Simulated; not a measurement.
# CdF3Cs, PBE: a self-consistent calculation at fixed positions

Program: an electronic-structure code (development build), plane waves with its own PAW datasets. The cell is a known structure type with other elements put in, at an estimated volume. It was generated, and needn't be a real material.

## Input

Lengths are in Å, energies in eV and positions fractional. Keys for the starting density, mixing and convergence are left out.

```yaml
crystal:
  lattice:
    - [4.682703, 0.0, 0.0]
    - [0.0, 4.682703, 0.0]
    - [0.0, 0.0, 4.682703]
  atoms:
    - { symbol: Cd, position: [0.0, 0.0, 0.0] }
    - { symbol: F, position: [0.5, 0.0, 0.0] }
    - { symbol: F, position: [0.0, 0.5, 0.0] }
    - { symbol: F, position: [0.0, 0.0, 0.5] }
    - { symbol: Cs, position: [0.5, 0.5, 0.5] }
kpoints:
  mp_grid: { grid: [4, 4, 4], shift: [0.0, 0.0, 0.0] }
magnetization:
  spin_polarized: false
scf:
  occupations: { method: fermi_dirac, width: 0.015 }
  lower_state_search: "off"
hamiltonian:
  pseudopotentials: { kind: paw }
  xc: pbe
basis:
  ecutwfc: 420
```

## Result

- Free energy: -16354.1215 eV per cell, -3270.8243 eV per atom (its zero depends on the PAW datasets)
- Energy extrapolated to zero smearing: -16354.1215 eV per cell
- Valence electrons: 50
- k-points at the start of the run: 10
- Spin: not polarised

Electrons near each atom are the smooth valence density's integral over a sphere (radii in Å: Cd 1.40, F 0.96, Cs 1.40). The spheres may overlap, only waves up to 11 Å⁻¹ are summed, and the values aren't ionic charges.

| Atom | Electrons |
|---|---|
| Cd 1 | 18.43 |
| F 2 | 6.65 |
| F 3 | 6.65 |
| F 4 | 6.65 |
| Cs 5 | 6.68 |

Long-wave Fourier components of the smooth valence density, as its integral over the cell times exp(-iG·r), in electrons:

| h k l | d, Å | Re | Im |
|---|---|---|---|
| 0 0 1 | 4.683 | 17.4 | 0.00 |
| 0 1 0 | 4.683 | 17.4 | 0.00 |
| 1 0 0 | 4.683 | 17.4 | 0.00 |
| 0 1 1 | 3.311 | 12.0 | 0.00 |
| 0 1 -1 | 3.311 | 12.0 | 0.00 |
| 1 0 1 | 3.311 | 12.0 | 0.00 |
| 1 0 -1 | 3.311 | 12.0 | 0.00 |
| 1 1 0 | 3.311 | 12.0 | 0.00 |
| 1 -1 0 | 3.311 | 12.0 | 0.00 |
| 1 1 1 | 2.704 | -5.41 | 0.00 |
| 1 1 -1 | 2.704 | -5.41 | 0.00 |
| 1 -1 1 | 2.704 | -5.41 | 0.00 |
| 1 -1 -1 | 2.704 | -5.41 | 0.00 |
| 0 0 2 | 2.341 | 26.5 | 0.00 |

This state isn't known to be the ground state.
